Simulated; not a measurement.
# ReSr2Au, PBE: a self-consistent calculation at fixed positions

Program: an electronic-structure code (development build), plane waves with its own PAW datasets. The cell is a known structure type with other elements put in, then strained and with its atoms displaced. It was generated, and needn't be a real material.

## Input

Lengths are in Å, energies in eV and positions fractional. Keys for the starting density, mixing and convergence are left out.

```yaml
crystal:
  lattice:
    - [0.002121, 3.602931, 3.647095]
    - [3.619917, 0.031306, 3.61791]
    - [3.723227, 3.677056, -0.072004]
  atoms:
    - { symbol: Re, position: [0.985845, 0.995946, 0.024182] }
    - { symbol: Sr, position: [0.19619, 0.260664, 0.258955] }
    - { symbol: Sr, position: [0.432067, 0.51768, 0.553997] }
    - { symbol: Au, position: [0.728279, 0.731075, 0.75167] }
kpoints:
  mp_grid: { grid: [4, 4, 4], shift: [0.0, 0.0, 0.0] }
magnetization:
  spin_polarized: false
scf:
  occupations: { method: tetrahedron }
  lower_state_search: "off"
hamiltonian:
  pseudopotentials: { kind: paw }
  xc: pbe
basis:
  ecutwfc: 420
```

## Result

- Free energy: -31102.3800 eV per cell, -7775.5950 eV per atom (its zero depends on the PAW datasets)
- Valence electrons: 54
- k-points at the start of the run: 36
- Spin: not polarised

Electrons near each atom are the smooth valence density's integral over a sphere (radii in Å: Re 1.40, Sr 1.40, Au 1.40). The spheres may overlap, only waves up to 11 Å⁻¹ are summed, and the values aren't ionic charges.

| Atom | Electrons |
|---|---|
| Re 1 | 13.32 |
| Sr 2 | 8.24 |
| Sr 3 | 8.19 |
| Au 4 | 17.78 |

Long-wave Fourier components of the smooth valence density, as its integral over the cell times exp(-iG·r), in electrons:

| h k l | d, Å | Re | Im |
|---|---|---|---|
| 0 0 1 | 4.315 | 4.62 | 8.92 |
| 1 1 1 | 4.205 | 6.75 | -8.33 |
| 1 0 0 | 4.200 | 5.20 | 6.86 |
| 0 1 0 | 4.156 | 2.39 | 9.24 |
| 0 1 1 | 3.668 | -4.26 | -4.52 |
| 1 1 0 | 3.667 | -3.43 | -2.07 |
| 1 0 1 | 3.623 | -3.44 | -3.41 |
| 1 0 -1 | 2.630 | 23.3 | 7.31 |
| 1 1 2 | 2.615 | 24.0 | 0.31 |
| 0 1 -1 | 2.592 | 24.2 | 3.34 |
| 2 1 1 | 2.563 | 22.5 | 7.44 |
| 1 2 1 | 2.559 | 23.3 | 3.50 |
| 1 -1 0 | 2.542 | 23.1 | 3.90 |
| 0 1 2 | 2.247 | 4.62 | -4.81 |

This state isn't known to be the ground state.
